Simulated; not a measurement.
# NdH2, PBE: a self-consistent calculation at fixed positions

Program: an electronic-structure code (development build), plane waves with its own PAW datasets. The cell is strained, with displaced atoms. It was generated, and needn't be a real material.

## Input

Lengths are in Å, energies in eV and positions fractional. Keys for the starting density, mixing and convergence are left out.

```yaml
crystal:
  lattice:
    - [0.040201, 2.693876, 2.686714]
    - [2.733496, 0.036972, 2.689943]
    - [2.796255, 2.759864, -0.025787]
  atoms:
    - { symbol: Nd, position: [0.00923, 0.009785, 0.933991] }
    - { symbol: H, position: [0.280977, 0.291226, 0.181321] }
    - { symbol: H, position: [0.764418, 0.706613, 0.69169] }
kpoints:
  mp_grid: { grid: [6, 6, 6], shift: [0.0, 0.5, 0.5] }
magnetization:
  spin_polarized: false
scf:
  occupations: { method: fermi_dirac }
  lower_state_search: "off"
hamiltonian:
  pseudopotentials: { kind: paw }
  xc: pbe
basis:
  ecutwfc: 420
```

## Result

- Free energy: -7362.7509 eV per cell, -2454.2503 eV per atom (its zero depends on the PAW datasets)
- Energy extrapolated to zero smearing: -7362.4614 eV per cell
- Valence electrons: 16
- k-points at the start of the run: 108
- Spin: not polarised

Electrons near each atom are the smooth valence density's integral over a sphere (radii in Å: Nd 1.40, H 0.66). The spheres may overlap, only waves up to 11 Å⁻¹ are summed, and the values aren't ionic charges.

| Atom | Electrons |
|---|---|
| Nd 1 | 11.51 |
| H 2 | 0.68 |
| H 3 | 0.68 |

Long-wave Fourier components of the smooth valence density, as its integral over the cell times exp(-iG·r), in electrons:

| h k l | d, Å | Re | Im |
|---|---|---|---|
| 0 0 1 | 3.197 | 6.48 | 2.85 |
| 1 1 1 | 3.157 | 7.07 | 2.13 |
| 0 1 0 | 3.101 | 6.33 | -0.41 |
| 1 0 0 | 3.096 | 6.66 | -0.38 |
| 0 1 1 | 2.743 | 4.20 | 1.47 |
| 1 0 1 | 2.707 | 4.01 | 1.65 |
| 1 1 0 | 2.701 | 4.35 | -0.50 |
| 1 1 2 | 1.964 | 3.04 | 2.56 |
| 1 0 -1 | 1.932 | 3.38 | -1.80 |
| 0 1 -1 | 1.922 | 3.36 | -1.65 |
| 1 2 1 | 1.917 | 3.53 | 0.87 |
| 2 1 1 | 1.902 | 3.55 | 0.76 |
| 1 -1 0 | 1.891 | 3.60 | -0.12 |
| 0 1 2 | 1.673 | 1.37 | 1.33 |

This state isn't known to be the ground state.
